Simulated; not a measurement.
# Dy2S4Rb2, r2SCAN: a self-consistent calculation at fixed positions

Program: an electronic-structure code (development build), plane waves with its own PAW datasets. The cell is strained, with displaced atoms. It was generated, and needn't be a real material.

## Input

Lengths are in Å, energies in eV and positions fractional. Keys for the starting density, mixing and convergence are left out.

```yaml
crystal:
  lattice:
    - [6.014223, 3.406191, -0.023091]
    - [-2.025125, 3.441497, -0.059507]
    - [0.044403, -2.3978, 7.558946]
  atoms:
    - { symbol: Dy, position: [0.250595, 0.760186, 0.502336] }
    - { symbol: Dy, position: [0.747305, 0.281237, 0.509366] }
    - { symbol: S, position: [0.116827, 0.353002, 0.692942] }
    - { symbol: S, position: [0.605836, 0.839363, 0.697915] }
    - { symbol: S, position: [0.390434, 0.161231, 0.315282] }
    - { symbol: S, position: [0.890827, 0.644548, 0.293512] }
    - { symbol: Rb, position: [0.998148, 0.009405, 0.011535] }
    - { symbol: Rb, position: [0.507061, 0.467969, 0.007474] }
kpoints:
  mp_grid: { grid: [3, 5, 3], shift: [0.5, 0.0, 0.0] }
magnetization:
  spin_polarized: false
scf:
  occupations: { method: gaussian, width: 0.0127 }
  lower_state_search: standard
hamiltonian:
  pseudopotentials: { kind: paw }
  xc: r2scan
basis:
  ecutwfc: 500
```

## Result

- Free energy: -31421.7521 eV per cell, -3927.7190 eV per atom (its zero depends on the PAW datasets)
- Energy extrapolated to zero smearing: -31421.7469 eV per cell
- Valence electrons: 82
- k-points at the start of the run: 23
- Spin: not polarised

Electrons near each atom are the smooth valence density's integral over a sphere (radii in Å: Dy 1.40, S 1.32, Rb 1.40). The spheres may overlap, only waves up to 11 Å⁻¹ are summed, and the values aren't ionic charges.

| Atom | Electrons |
|---|---|
| Dy 1 | 17.82 |
| Dy 2 | 17.79 |
| S 3 | 5.42 |
| S 4 | 5.45 |
| S 5 | 5.44 |
| S 6 | 5.40 |
| Rb 7 | 7.51 |
| Rb 8 | 7.50 |

Long-wave Fourier components of the smooth valence density, as the integral over the cell of the density times exp(-iG·r), in electrons:

| h k l | d, Å | Re | Im |
|---|---|---|---|
| 0 0 1 | 7.523 | -28.2 | 0.42 |
| 1 0 0 | 6.824 | -0.57 | 0.13 |
| 1 0 -1 | 5.506 | 1.15 | 1.63 |
| 1 0 1 | 4.698 | 0.40 | 0.34 |
| 0 1 -1 | 3.887 | 1.73 | -1.07 |
| 0 1 0 | 3.830 | -2.42 | -1.18 |
| 0 0 2 | 3.761 | 27.8 | -3.43 |
| 1 0 -2 | 3.539 | -2.08 | 0.68 |
| 1 -1 0 | 3.429 | -16.2 | -4.57 |
| 2 0 0 | 3.412 | -15.1 | -0.69 |
| 1 1 -1 | 3.407 | -16.6 | 3.44 |
| 1 -1 1 | 3.348 | 23.7 | 1.44 |
| 2 0 -1 | 3.311 | 23.7 | 1.76 |
| 1 1 0 | 3.257 | 23.6 | -2.74 |

This state isn't known to be the ground state. Spin polarisation was switched off, and a magnetic state may lie much lower.
